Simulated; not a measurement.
# ErS, PBE: a self-consistent calculation at fixed positions

Program: an electronic-structure code (development build), plane waves with its own PAW datasets. The cell is a known structure type with other elements put in, at an estimated volume. It was generated, and needn't be a real material.

## Input

Lengths are in Å, energies in eV and positions fractional. Keys for the starting density, mixing and convergence are left out.

```yaml
crystal:
  lattice:
    - [0.0, 2.772982, 2.772982]
    - [2.772982, 0.0, 2.772982]
    - [2.772982, 2.772982, 0.0]
  atoms:
    - { symbol: Er, position: [0.0, 0.0, 0.0] }
    - { symbol: S, position: [0.5, 0.5, 0.5] }
kpoints:
  mp_grid: { grid: [6, 6, 6], shift: [0.0, 0.0, 0.0] }
magnetization:
  spin_polarized: false
scf:
  occupations: { method: cold, width: 0.0324 }
  lower_state_search: "off"
hamiltonian:
  pseudopotentials: { kind: paw }
  xc: pbe
basis:
  ecutwfc: 420
```

## Result

- Free energy: -12992.1779 eV per cell, -6496.0889 eV per atom (its zero depends on the PAW datasets)
- Energy extrapolated to zero smearing: -12992.1777 eV per cell
- Valence electrons: 28
- k-points at the start of the run: 16
- Spin: not polarised

Electrons near each atom are the smooth valence density's integral over a sphere (radii in Å: Er 1.40, S 1.32). The spheres may overlap, only waves up to 11 Å⁻¹ are summed, and the values aren't ionic charges.

| Atom | Electrons |
|---|---|
| Er 1 | 20.08 |
| S 2 | 5.49 |

Long-wave Fourier components of the smooth valence density, as its integral over the cell times exp(-iG·r), in electrons:

| h k l | d, Å | Re | Im |
|---|---|---|---|
| 0 0 1 | 3.202 | 12.2 | 0.00 |
| 0 1 0 | 3.202 | 12.2 | 0.00 |
| 1 0 0 | 3.202 | 12.2 | 0.00 |
| 1 1 1 | 3.202 | 12.2 | 0.00 |
| 0 1 1 | 2.773 | 16.2 | 0.00 |
| 1 0 1 | 2.773 | 16.2 | 0.00 |
| 1 1 0 | 2.773 | 16.2 | 0.00 |
| 0 1 -1 | 1.961 | 10.8 | 0.00 |
| 1 0 -1 | 1.961 | 10.8 | 0.00 |
| 1 1 2 | 1.961 | 10.8 | 0.00 |
| 1 -1 0 | 1.961 | 10.8 | 0.00 |
| 1 2 1 | 1.961 | 10.8 | 0.00 |
| 2 1 1 | 1.961 | 10.8 | 0.00 |
| 0 1 2 | 1.672 | 7.92 | 0.00 |

This state isn't known to be the ground state.
